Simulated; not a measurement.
# Cs2S2, HSE06: a self-consistent calculation at fixed positions

Program: an electronic-structure code (development build), plane waves with its own PAW datasets. The cell matches entry 8103872 of the Crystallography Open Database, at 1.036 times its volume per atom.

## Input

Lengths are in Å, energies in eV and positions fractional. Keys for the starting density, mixing and convergence are left out.

```yaml
crystal:
  lattice:
    - [-2.83905822, 2.83905822, 7.15102652]
    - [2.83905822, -2.83905822, 7.15102652]
    - [2.83905822, 2.83905822, -7.15102652]
  atoms:
    - { symbol: Cs, position: [0.5, 0.5, 0.0] }
    - { symbol: Cs, position: [0.25, 0.75, 0.5] }
    - { symbol: S, position: [0.0, 0.0, 0.0] }
    - { symbol: S, position: [0.75, 0.25, 0.5] }
kpoints:
  mp_grid: { grid: [2, 2, 3], shift: [0, 0, 0] }
magnetization:
  spin_polarized: false
scf:
  occupations: { method: fermi_dirac }
hamiltonian:
  pseudopotentials: { kind: paw }
  xc: hse06
basis:
  ecutwfc: 420
```

## Result

The hybrid ran on the mesh above. Its free energy and density were then corrected to a 4×4×5 mesh, by adding the change that a PBE run showed between the two meshes.

- Free energy: -13156.3079 eV per cell, -3289.0770 eV per atom (its zero depends on the PAW datasets)
- Valence electrons: 30
- k-points at the start of the run: 6
- Spin: not polarised

Electrons near each atom are the smooth valence density's integral over a sphere (radii in Å: Cs 1.40, S 1.32). The spheres may overlap, only waves up to 11 Å⁻¹ are summed, and the values aren't ionic charges.

| Atom | Electrons |
|---|---|
| Cs 1 | 6.67 |
| Cs 2 | 6.67 |
| S 3 | 4.93 |
| S 4 | 4.93 |

Long-wave Fourier components of the smooth valence density, as its integral over the cell times exp(-iG·r), in electrons:

| h k l | d, Å | Re | Im |
|---|---|---|---|
| 1 0 -1 | 5.277 | -1.14 | 1.14 |
| 0 1 0 | 5.277 | -1.14 | 1.14 |
| 0 1 -1 | 5.277 | -1.14 | -1.14 |
| 1 0 0 | 5.277 | -1.14 | -1.14 |
| 2 1 -2 | 3.651 | -0.70 | -0.70 |
| 1 2 -2 | 3.651 | -0.70 | 0.70 |
| 1 2 -1 | 3.651 | -0.70 | -0.70 |
| 2 1 -1 | 3.651 | -0.70 | 0.70 |
| 2 2 -2 | 3.575 | 15.3 | 0.00 |
| 1 1 -2 | 3.501 | 14.3 | 0.00 |
| 2 0 -1 | 3.501 | 14.3 | 0.00 |
| 0 2 -1 | 3.501 | 14.3 | 0.00 |
| 1 1 0 | 3.501 | 14.3 | 0.00 |
| 1 -1 -1 | 2.839 | 9.56 | 0.00 |

This state isn't known to be the ground state.
